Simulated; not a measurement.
# Pd6Ge2, LDA with spin-orbit coupling: a self-consistent calculation at fixed positions

Program: an electronic-structure code (development build), plane waves with its own PAW datasets. The cell is a known structure type with other elements put in, at an estimated volume. It was generated, and needn't be a real material.

## Input

Lengths are in Å, energies in eV and positions fractional. Keys for the starting density, mixing and convergence are left out.

```yaml
crystal:
  lattice:
    - [5.25901866, 0.0, 0.0]
    - [0.0, 4.25636094, 0.0]
    - [0.0, 0.0, 4.63482427]
  atoms:
    - { symbol: Pd, position: [0.0, 0.5, 0.67], spin: 1, spin_axis: [0.0, 0.0, 1.0] }
    - { symbol: Pd, position: [0.5, 0.0, 0.33], spin: 1, spin_axis: [0.0, 0.0, 1.0] }
    - { symbol: Ge, position: [0.0, 0.0, 0.33] }
    - { symbol: Ge, position: [0.5, 0.5, 0.67] }
    - { symbol: Pd, position: [0.25, 0.0, 0.833], spin: 1, spin_axis: [0.0, 0.0, 1.0] }
    - { symbol: Pd, position: [0.75, 0.0, 0.833], spin: 1, spin_axis: [0.0, 0.0, 1.0] }
    - { symbol: Pd, position: [0.75, 0.5, 0.167], spin: 1, spin_axis: [0.0, 0.0, 1.0] }
    - { symbol: Pd, position: [0.25, 0.5, 0.167], spin: 1, spin_axis: [0.0, 0.0, 1.0] }
kpoints:
  mp_grid: { grid: [4, 4, 4], shift: [0.0, 0.0, 0.5] }
magnetization:
  noncollinear: true
  spin_orbit: true
scf:
  occupations: { method: fermi_dirac }
hamiltonian:
  pseudopotentials: { kind: paw_fr }
  xc: lda
basis:
  ecutwfc: 420
```

## Result

- Free energy: -49513.3080 eV per cell, -6189.1635 eV per atom (its zero depends on the PAW datasets)
- Energy extrapolated to zero smearing: -49513.2482 eV per cell
- Valence electrons: 136
- k-points at the start of the run: 18
- Spin: spinor wavefunctions, with every site's spin moment under 0.01 μB

Electrons near each atom are the smooth valence density's integral over a sphere (radii in Å: Pd 1.40, Ge 1.40). The spheres may overlap, only waves up to 11 Å⁻¹ are summed, and the values aren't ionic charges.

| Atom | Electrons |
|---|---|
| Pd 1 | 17.82 |
| Pd 2 | 17.82 |
| Ge 3 | 13.30 |
| Ge 4 | 13.30 |
| Pd 5 | 17.77 |
| Pd 6 | 17.77 |
| Pd 7 | 17.77 |
| Pd 8 | 17.77 |

Long-wave Fourier components of the smooth valence density, as its integral over the cell times exp(-iG·r), in electrons:

| h k l | d, Å | Re | Im |
|---|---|---|---|
| 0 0 1 | 4.635 | 4.06 | 0.00 |
| 1 0 1 | 3.477 | 0.00 | 4.40 |
| 1 0 -1 | 3.477 | 0.00 | -4.40 |
| 1 1 0 | 3.308 | -4.74 | 0.00 |
| 1 -1 0 | 3.308 | -4.74 | 0.00 |
| 0 1 1 | 3.135 | 0.00 | 3.36 |
| 0 1 -1 | 3.135 | 0.00 | -3.36 |
| 1 1 1 | 2.693 | 1.54 | 0.00 |
| 1 1 -1 | 2.693 | 1.54 | 0.00 |
| 1 -1 1 | 2.693 | 1.54 | 0.00 |
| 1 -1 -1 | 2.693 | 1.54 | 0.00 |
| 2 0 0 | 2.630 | -2.89 | 0.00 |
| 0 0 2 | 2.317 | -36.5 | 0.00 |
| 2 0 1 | 2.287 | -34.0 | 0.00 |

This state isn't known to be the ground state.
